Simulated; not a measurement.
# K2Au2Bi2, a composed functional: a self-consistent calculation at fixed positions

Program: an electronic-structure code (development build), plane waves with its own PAW datasets. The cell is a known structure type with other elements put in, at an estimated volume. It was generated, and needn't be a real material.

## Input

Lengths are in Å, energies in eV and positions fractional. Keys for the starting density, mixing and convergence are left out.

```yaml
crystal:
  lattice:
    - [2.398267, 4.153918, 0.0]
    - [-2.398267, 4.153918, 0.0]
    - [0.0, 0.0, 9.406406]
  atoms:
    - { symbol: K, position: [0.0, 0.0, 0.0] }
    - { symbol: K, position: [0.0, 0.0, 0.5] }
    - { symbol: Au, position: [0.3333, 0.3334, 0.25] }
    - { symbol: Au, position: [0.6666, 0.6667, 0.75] }
    - { symbol: Bi, position: [0.3333, 0.3334, 0.75] }
    - { symbol: Bi, position: [0.6666, 0.6667, 0.25] }
kpoints:
  mp_grid: { grid: [3, 3, 1], shift: [0, 0, 0] }
magnetization:
  spin_polarized: false
scf:
  occupations: { method: fermi_dirac, width: 0.061 }
hamiltonian:
  pseudopotentials: { kind: paw }
  xc:
    exchange: pbe
    correlation: pbe
    exx: { coeff: 0.399, omega: 0.293 }
basis:
  ecutwfc: 420
```

## Result

The hybrid ran on the mesh above. Its free energy and density were then corrected to a 4×4×2 mesh, by adding the change that a PBE run showed between the two meshes.

- Free energy: -54192.8593 eV per cell, -9032.1432 eV per atom (its zero depends on the PAW datasets)
- Valence electrons: 86
- k-points at the start of the run: 4
- Spin: not polarised

Electrons near each atom are the smooth valence density's integral over a sphere (radii in Å: K 1.40, Au 1.40, Bi 1.40). The spheres may overlap, only waves up to 11 Å⁻¹ are summed, and the values aren't ionic charges.

| Atom | Electrons |
|---|---|
| K 1 | 7.85 |
| K 2 | 7.85 |
| Au 3 | 17.87 |
| Au 4 | 17.87 |
| Bi 5 | 12.90 |
| Bi 6 | 12.90 |

Long-wave Fourier components of the smooth valence density, as its integral over the cell times exp(-iG·r), in electrons:

| h k l | d, Å | Re | Im |
|---|---|---|---|
| 0 0 2 | 4.703 | -39.8 | 0.00 |
| 0 1 0 | 4.154 | -12.4 | 0.01 |
| 1 0 0 | 4.154 | -12.4 | -0.01 |
| 1 1 0 | 4.154 | -12.4 | 0.00 |
| 0 1 1 | 3.800 | -7.16 | 0.00 |
| 0 1 -1 | 3.800 | 7.16 | 0.00 |
| 1 0 1 | 3.800 | -7.16 | 0.00 |
| 1 0 -1 | 3.800 | 7.16 | 0.00 |
| 1 1 1 | 3.800 | 7.16 | 0.00 |
| 1 1 -1 | 3.800 | -7.16 | 0.00 |
| 0 1 2 | 3.113 | 30.7 | -0.01 |
| 0 1 -2 | 3.113 | 30.7 | -0.01 |
| 1 0 2 | 3.113 | 30.7 | 0.01 |
| 1 0 -2 | 3.113 | 30.7 | 0.01 |

This state isn't known to be the ground state.
